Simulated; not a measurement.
# K4IP2, PBE with spin-orbit coupling: a self-consistent calculation at fixed positions

Program: an electronic-structure code (development build), plane waves with its own PAW datasets. The cell is a known structure type with other elements put in, at an estimated volume. It was generated, and needn't be a real material.

## Input

Lengths are in Å, energies in eV and positions fractional. Keys for the starting density, mixing and convergence are left out.

```yaml
crystal:
  lattice:
    - [2.922869, 5.062557, 0.0]
    - [-2.922869, 5.062557, 0.0]
    - [0.0, -3.375035, 9.269406]
  atoms:
    - { symbol: K, position: [0.3891, 0.3891, 0.1673] }
    - { symbol: K, position: [0.6109, 0.6109, 0.8327] }
    - { symbol: I, position: [0.0, 0.0, 0.0] }
    - { symbol: P, position: [0.0883, 0.0883, 0.2649] }
    - { symbol: P, position: [0.9117, 0.9117, 0.7351] }
    - { symbol: K, position: [0.208, 0.208, 0.624] }
    - { symbol: K, position: [0.792, 0.792, 0.376] }
kpoints:
  mp_grid: { grid: [4, 4, 2], shift: [0.0, 0.0, 0.5] }
magnetization:
  noncollinear: true
  spin_orbit: true
scf:
  occupations: { method: fermi_dirac }
hamiltonian:
  pseudopotentials: { kind: paw_fr }
  xc: pbe
basis:
  ecutwfc: 420
```

## Result

- Free energy: -15179.6187 eV per cell, -2168.5170 eV per atom (its zero depends on the PAW datasets)
- Energy extrapolated to zero smearing: -15179.5111 eV per cell
- Valence electrons: 63
- k-points at the start of the run: 10
- Spin: spinor wavefunctions, with every site's spin moment under 0.01 μB

Electrons near each atom are the smooth valence density's integral over a sphere (radii in Å: K 1.40, I 1.40, P 1.39). The spheres may overlap, only waves up to 11 Å⁻¹ are summed, and the values aren't ionic charges.

| Atom | Electrons |
|---|---|
| K 1 | 7.82 |
| K 2 | 7.82 |
| I 3 | 15.23 |
| P 4 | 4.38 |
| P 5 | 4.38 |
| K 6 | 7.83 |
| K 7 | 7.83 |

Long-wave Fourier components of the smooth valence density, as its integral over the cell times exp(-iG·r), in electrons:

| h k l | d, Å | Re | Im |
|---|---|---|---|
| 0 0 1 | 9.269 | 11.4 | 0.00 |
| 1 1 -1 | 4.981 | 13.1 | 0.00 |
| 0 1 0 | 4.981 | 13.1 | 0.00 |
| 1 0 0 | 4.981 | 13.1 | 0.00 |
| 1 1 0 | 4.757 | 7.36 | 0.00 |
| 0 1 -1 | 4.757 | 7.36 | 0.00 |
| 1 0 -1 | 4.757 | 7.36 | 0.00 |
| 0 0 2 | 4.635 | -0.42 | 0.00 |
| 1 1 -2 | 4.092 | 3.17 | 0.00 |
| 0 1 1 | 4.092 | 3.17 | 0.00 |
| 1 0 1 | 4.092 | 3.17 | 0.00 |
| 1 1 1 | 3.744 | 29.7 | 0.00 |
| 0 1 -2 | 3.744 | 29.7 | 0.00 |
| 1 0 -2 | 3.744 | 29.7 | 0.00 |

This state isn't known to be the ground state.
